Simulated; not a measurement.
# Na6Mo2O6N2, PBE: a self-consistent calculation at fixed positions

Program: an electronic-structure code (development build), plane waves with its own PAW datasets. The cell matches entry 1533541 of the Crystallography Open Database, at 1.008 times its volume per atom.

## Input

Lengths are in Å, energies in eV and positions fractional. Keys for the starting density, mixing and convergence are left out.

```yaml
crystal:
  lattice:
    - [7.265564, 0.0, 0.0]
    - [0.0, 6.266415, 0.0]
    - [0.0, 0.0, 5.65359]
  atoms:
    - { symbol: Na, position: [0.244, 0.3277, 0.984] }
    - { symbol: Na, position: [0.256, 0.6723, 0.484] }
    - { symbol: Na, position: [0.756, 0.3277, 0.984] }
    - { symbol: Na, position: [0.744, 0.6723, 0.484] }
    - { symbol: Mo, position: [0.0, 0.8257, 0.0] }
    - { symbol: Mo, position: [0.5, 0.1743, 0.5] }
    - { symbol: O, position: [0.2056, 0.6902, 0.8975] }
    - { symbol: O, position: [0.2944, 0.3098, 0.3975] }
    - { symbol: O, position: [0.7944, 0.6902, 0.8975] }
    - { symbol: O, position: [0.7056, 0.3098, 0.3975] }
    - { symbol: Na, position: [0.5, 0.8386, 0.981] }
    - { symbol: Na, position: [0.0, 0.1614, 0.481] }
    - { symbol: "N", position: [0.5, 0.173, 0.8194] }
    - { symbol: "N", position: [0.0, 0.827, 0.3194] }
    - { symbol: O, position: [0.0, 0.101, 0.8975] }
    - { symbol: O, position: [0.5, 0.899, 0.3975] }
kpoints:
  mp_grid: { grid: [3, 3, 3], shift: [0.5, 0.5, 0.5] }
magnetization:
  spin_polarized: false
scf:
  occupations: { method: fermi_dirac }
  lower_state_search: "off"
hamiltonian:
  pseudopotentials: { kind: paw }
  xc: pbe
basis:
  ecutwfc: 420
```

## Result

- Free energy: -23013.4218 eV per cell, -1438.3389 eV per atom (its zero depends on the PAW datasets)
- Energy extrapolated to zero smearing: -23013.4218 eV per cell
- Valence electrons: 128
- k-points at the start of the run: 8
- Spin: not polarised

Electrons near each atom are the smooth valence density's integral over a sphere (radii in Å: Na 1.40, Mo 1.40, O 0.95, N 1.02). The spheres may overlap, only waves up to 11 Å⁻¹ are summed, and the values aren't ionic charges.

| Atom | Electrons |
|---|---|
| Na 1 | 8.42 |
| Na 2 | 8.42 |
| Na 3 | 8.42 |
| Na 4 | 8.42 |
| Mo 5 | 14.07 |
| Mo 6 | 14.07 |
| O 7 | 5.73 |
| O 8 | 5.73 |
| O 9 | 5.73 |
| O 10 | 5.73 |
| Na 11 | 8.38 |
| Na 12 | 8.38 |
| N 13 | 4.91 |
| N 14 | 4.91 |
| O 15 | 5.72 |
| O 16 | 5.72 |

Long-wave Fourier components of the smooth valence density, as its integral over the cell times exp(-iG·r), in electrons:

| h k l | d, Å | Re | Im |
|---|---|---|---|
| 0 1 0 | 6.266 | 9.46 | 0.00 |
| 1 1 0 | 4.745 | 0.00 | 11.7 |
| 1 -1 0 | 4.745 | 0.00 | -11.7 |
| 1 0 1 | 4.462 | 16.0 | 0.29 |
| 1 0 -1 | 4.462 | 16.0 | -0.29 |
| 0 1 1 | 4.198 | 0.08 | 11.2 |
| 0 1 -1 | 4.198 | -0.08 | 11.2 |
| 1 1 1 | 3.635 | 3.38 | -0.74 |
| 1 1 -1 | 3.635 | 3.38 | 0.74 |
| 1 -1 1 | 3.635 | 3.38 | -0.74 |
| 1 -1 -1 | 3.635 | 3.38 | 0.74 |
| 2 0 0 | 3.633 | 4.44 | 0.00 |
| 2 1 0 | 3.143 | 44.1 | 0.00 |
| 2 -1 0 | 3.143 | 44.1 | 0.00 |

This state isn't known to be the ground state.
